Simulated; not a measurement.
# Se16Sn4Cd4Cu8, a composed functional: a self-consistent calculation at fixed positions

Program: an electronic-structure code (development build), plane waves with its own PAW datasets. The cell is a slab in vacuum. It was generated, and needn't be a real material.

## Input

Lengths are in Å, energies in eV and positions fractional. Keys for the starting density, mixing and convergence are left out.

```yaml
crystal:
  lattice:
    - [5.947141, 0.0, 0.0]
    - [2.856292, -6.393353, 0.0]
    - [0.0, 0.0, 30.898444]
  atoms:
    - { symbol: Se, position: [0.338357, 0.815317, 0.036999] }
    - { symbol: Se, position: [0.136351, 0.231137, 0.206424] }
    - { symbol: Se, position: [0.945799, 0.662476, 0.374707] }
    - { symbol: Se, position: [0.706791, 0.11286, 0.547684] }
    - { symbol: Se, position: [0.396043, 0.677045, 0.161816] }
    - { symbol: Se, position: [0.174686, 0.105597, 0.330227] }
    - { symbol: Se, position: [0.978399, 0.531217, 0.501218] }
    - { symbol: Se, position: [0.754004, 0.960919, 0.670499] }
    - { symbol: Se, position: [0.713994, 0.020014, 0.118894] }
    - { symbol: Se, position: [0.543566, 0.424092, 0.289838] }
    - { symbol: Se, position: [0.31607, 0.863382, 0.458299] }
    - { symbol: Se, position: [0.097094, 0.286079, 0.629076] }
    - { symbol: Se, position: [0.018235, 0.458228, 0.06852] }
    - { symbol: Se, position: [0.823425, 0.88346, 0.243544] }
    - { symbol: Se, position: [0.602485, 0.311635, 0.414046] }
    - { symbol: Se, position: [0.395431, 0.726095, 0.580825] }
    - { symbol: Sn, position: [0.436334, 0.136489, 0.050411] }
    - { symbol: Sn, position: [0.213396, 0.546501, 0.220687] }
    - { symbol: Sn, position: [0.010004, 0.995791, 0.39521] }
    - { symbol: Sn, position: [0.797142, 0.410054, 0.568884] }
    - { symbol: Cd, position: [0.836612, 0.343332, 0.139321] }
    - { symbol: Cd, position: [0.629529, 0.767999, 0.307018] }
    - { symbol: Cd, position: [0.390165, 0.205318, 0.478086] }
    - { symbol: Cd, position: [0.188414, 0.635397, 0.649629] }
    - { symbol: Cu, position: [0.730142, 0.518674, 0.01238] }
    - { symbol: Cu, position: [0.514775, 0.972586, 0.18072] }
    - { symbol: Cu, position: [0.307707, 0.367728, 0.352284] }
    - { symbol: Cu, position: [0.107333, 0.80193, 0.518875] }
    - { symbol: Cu, position: [0.150253, 0.735078, 0.097498] }
    - { symbol: Cu, position: [0.925962, 0.155567, 0.266103] }
    - { symbol: Cu, position: [0.699349, 0.610394, 0.434864] }
    - { symbol: Cu, position: [0.484803, 0.028615, 0.607294] }
kpoints:
  mp_grid: { grid: [4, 3, 1], shift: [0.0, 0.0, 0.0] }
magnetization:
  spin_polarized: false
scf:
  occupations: { method: fermi_dirac, width: 0.0145 }
  lower_state_search: "off"
hamiltonian:
  pseudopotentials: { kind: paw }
  xc: { exchange: { rpbe: 0.82, slater: 0.18 }, correlation: pbe }
basis:
  ecutwfc: 420
```

## Result

- Free energy: -197009.8900 eV per cell, -6156.5591 eV per atom (its zero depends on the PAW datasets)
- Energy extrapolated to zero smearing: -197009.8810 eV per cell
- Valence electrons: 544
- k-points at the start of the run: 7
- Spin: not polarised

Electrons near each atom are the smooth valence density's integral over a sphere (radii in Å: Se 1.40, Sn 1.40, Cd 1.40, Cu 1.40). The spheres may overlap, only waves up to 11 Å⁻¹ are summed, and the values aren't ionic charges.

| Atom | Electrons |
|---|---|
| Se 1 | 15.04 |
| Se 2 | 15.20 |
| Se 3 | 15.10 |
| Se 4 | 15.11 |
| Se 5 | 15.13 |
| Se 6 | 15.14 |
| Se 7 | 15.09 |
| Se 8 | 14.82 |
| Se 9 | 15.09 |
| Se 10 | 15.04 |
| Se 11 | 15.15 |
| Se 12 | 15.04 |
| Se 13 | 15.08 |
| Se 14 | 15.14 |
| Se 15 | 15.12 |
| Se 16 | 15.08 |
| Sn 17 | 12.20 |
| Sn 18 | 12.30 |
| Sn 19 | 12.31 |
| Sn 20 | 12.37 |
| Cd 21 | 18.67 |
| Cd 22 | 18.69 |
| Cd 23 | 18.71 |
| Cd 24 | 18.58 |
| Cu 25 | 18.20 |
| Cu 26 | 18.58 |
| Cu 27 | 18.59 |
| Cu 28 | 18.54 |
| Cu 29 | 18.50 |
| Cu 30 | 18.71 |
| Cu 31 | 18.54 |
| Cu 32 | 18.53 |

Long-wave Fourier components of the smooth valence density, as its integral over the cell times exp(-iG·r), in electrons:

| h k l | d, Å | Re | Im |
|---|---|---|---|
| 0 0 1 | 30.898 | -116 | -179 |
| 0 0 2 | 15.449 | 45.3 | -103 |
| 0 0 3 | 10.300 | 11.9 | -2.11 |
| 0 0 4 | 7.725 | -30.9 | -30.4 |
| 0 1 0 | 6.393 | 2.05 | 14.8 |
| 0 1 1 | 6.261 | -22.9 | 9.05 |
| 0 1 -1 | 6.261 | 0.27 | 0.71 |
| 0 0 5 | 6.180 | 9.32 | -45.0 |
| 0 1 2 | 5.907 | -12.5 | -1.01 |
| 0 1 -2 | 5.907 | -44.1 | 46.4 |
| 0 1 3 | 5.432 | 1.17 | 24.6 |
| 0 1 -3 | 5.432 | -35.7 | -29.6 |
| 1 0 0 | 5.430 | -4.20 | -6.55 |
| 1 1 0 | 5.354 | -15.1 | -3.38 |

This state isn't known to be the ground state.
